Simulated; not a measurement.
# Ce4O4Cd2Se4Pt, PBE: a self-consistent calculation at fixed positions

Program: an electronic-structure code (development build), plane waves with its own PAW datasets. The cell is a crystal's, with a point defect. It was generated, and needn't be a real material.

## Input

Lengths are in Å, energies in eV and positions fractional. Keys for the starting density, mixing and convergence are left out.

```yaml
crystal:
  lattice:
    - [4.099981, -0.096706, 0.051734]
    - [-0.096706, 4.350651, 0.011428]
    - [0.237994, 0.052573, 19.294079]
  atoms:
    - { symbol: Ce, position: [0.499571, 0.050546, 0.181827] }
    - { symbol: Ce, position: [0.491178, 0.011066, 0.690719] }
    - { symbol: Ce, position: [0.000155, 0.553656, 0.309699] }
    - { symbol: Ce, position: [0.964809, 0.504363, 0.810622] }
    - { symbol: O, position: [0.015704, 0.988332, 0.249508] }
    - { symbol: O, position: [0.526784, 0.485598, 0.748918] }
    - { symbol: O, position: [0.510782, 0.543329, 0.24642] }
    - { symbol: O, position: [0.964902, 0.996221, 0.759765] }
    - { symbol: Cd, position: [0.001369, 0.025947, 0.994584] }
    - { symbol: Cd, position: [0.501091, 0.534312, 0.507455] }
    - { symbol: Se, position: [0.993593, 0.495132, 0.594827] }
    - { symbol: Se, position: [0.968052, 0.497607, 0.09551] }
    - { symbol: Se, position: [0.535527, 0.014576, 0.901815] }
    - { symbol: Se, position: [0.511903, 0.994552, 0.407998] }
    - { symbol: Pt, position: [0.916818, 0.955357, 0.497866] }
kpoints:
  mp_grid: { grid: [5, 4, 1], shift: [0.0, 0.5, 0.5] }
magnetization:
  spin_polarized: false
scf:
  occupations: { method: fermi_dirac }
  lower_state_search: "off"
hamiltonian:
  pseudopotentials: { kind: paw }
  xc: pbe
basis:
  ecutwfc: 420
```

## Result

- Free energy: -79499.0302 eV per cell, -5299.9353 eV per atom (its zero depends on the PAW datasets)
- Energy extrapolated to zero smearing: -79498.4298 eV per cell
- Valence electrons: 194
- k-points at the start of the run: 10
- Spin: not polarised

Electrons near each atom are the smooth valence density's integral over a sphere (radii in Å: Ce 1.40, O 0.95, Cd 1.40, Se 1.40, Pt 1.40). The spheres may overlap, only waves up to 11 Å⁻¹ are summed, and the values aren't ionic charges.

| Atom | Electrons |
|---|---|
| Ce 1 | 9.24 |
| Ce 2 | 9.28 |
| Ce 3 | 9.31 |
| Ce 4 | 9.38 |
| O 5 | 5.66 |
| O 6 | 5.68 |
| O 7 | 5.64 |
| O 8 | 5.66 |
| Cd 9 | 18.59 |
| Cd 10 | 18.87 |
| Se 11 | 15.02 |
| Se 12 | 14.94 |
| Se 13 | 14.99 |
| Se 14 | 15.05 |
| Pt 15 | 16.99 |

Long-wave Fourier components of the smooth valence density, as its integral over the cell times exp(-iG·r), in electrons:

| h k l | d, Å | Re | Im |
|---|---|---|---|
| 0 0 1 | 19.289 | -17.0 | 2.02 |
| 0 0 2 | 9.645 | 23.7 | -0.38 |
| 0 0 3 | 6.430 | -19.8 | 2.15 |
| 0 0 4 | 4.822 | 30.3 | -0.80 |
| 0 1 0 | 4.347 | 13.7 | 4.71 |
| 0 1 1 | 4.246 | 21.8 | -12.5 |
| 0 1 -1 | 4.235 | 14.4 | -12.7 |
| 1 0 0 | 4.096 | 11.6 | 16.8 |
| 1 0 1 | 4.027 | 16.7 | -4.00 |
| 1 0 -1 | 3.986 | 22.9 | -2.15 |
| 0 1 2 | 3.972 | 10.3 | 35.5 |
| 0 1 -2 | 3.954 | 16.1 | -30.3 |
| 0 0 5 | 3.858 | -12.2 | 4.41 |
| 1 0 2 | 3.804 | 8.87 | -18.1 |

This state isn't known to be the ground state.
